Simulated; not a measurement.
# BYbRh3, HSE06: a self-consistent calculation at fixed positions

Program: an electronic-structure code (development build), plane waves with its own PAW datasets. The cell matches entry 1511320 of the Crystallography Open Database, at 0.973 times its volume per atom.

## Input

Lengths are in Å, energies in eV and positions fractional. Keys for the starting density, mixing and convergence are left out.

```yaml
crystal:
  lattice:
    - [4.10236072, 0.0, 0.0]
    - [0.0, 4.10236072, 0.0]
    - [0.0, 0.0, 4.10236072]
  atoms:
    - { symbol: B, position: [0.5, 0.5, 0.5] }
    - { symbol: Yb, position: [0.0, 0.0, 0.0], spin: 1.0 }
    - { symbol: Rh, position: [0.0, 0.5, 0.5], spin: 1.0 }
    - { symbol: Rh, position: [0.5, 0.0, 0.5], spin: 1.0 }
    - { symbol: Rh, position: [0.5, 0.5, 0.0], spin: 1.0 }
kpoints:
  mp_grid: { grid: [5, 5, 5], shift: [0, 0, 0] }
magnetization:
  spin_polarized: true
scf:
  occupations: { method: fermi_dirac, width: 0.0413 }
hamiltonian:
  pseudopotentials: { kind: paw }
  xc: hse06
basis:
  ecutwfc: 420
```

## Result

- Free energy: -33168.1801 eV per cell, -6633.6360 eV per atom (its zero depends on the PAW datasets)
- Energy extrapolated to zero smearing: -33168.1784 eV per cell
- Valence electrons: 78
- k-points at the start of the run: 10
- Spin: collinear
- Total spin moment of the cell: about 1.9 μB

Electrons near each atom are the smooth valence density's integral over a sphere (radii in Å: B 1.15, Yb 1.40, Rh 1.40). The spheres may overlap, only waves up to 11 Å⁻¹ are summed, and the values aren't ionic charges. The spin moments are the program's own, from other spheres that don't overlap.

| Atom | Electrons | Spin moment, μB |
|---|---|---|
| B 1 | 3.62 | -0.06 |
| Yb 2 | 22.01 | 0.94 |
| Rh 3 | 16.65 | 0.35 |
| Rh 4 | 16.65 | 0.35 |
| Rh 5 | 16.65 | 0.35 |

Long-wave Fourier components of the smooth valence density, as its integral over the cell times exp(-iG·r), in electrons:

| h k l | d, Å | Re | Im |
|---|---|---|---|
| 0 0 1 | 4.102 | 3.90 | 0.00 |
| 0 1 0 | 4.102 | 3.90 | 0.00 |
| 1 0 0 | 4.102 | 3.90 | 0.00 |
| 0 1 1 | 2.901 | 6.70 | 0.00 |
| 0 1 -1 | 2.901 | 6.70 | 0.00 |
| 1 0 1 | 2.901 | 6.70 | 0.00 |
| 1 0 -1 | 2.901 | 6.70 | 0.00 |
| 1 1 0 | 2.901 | 6.70 | 0.00 |
| 1 -1 0 | 2.901 | 6.70 | 0.00 |
| 1 1 1 | 2.369 | 38.1 | 0.00 |
| 1 1 -1 | 2.369 | 38.1 | 0.00 |
| 1 -1 1 | 2.369 | 38.1 | 0.00 |
| 1 -1 -1 | 2.369 | 38.1 | 0.00 |
| 0 0 2 | 2.051 | 33.3 | 0.00 |

This state isn't known to be the ground state.
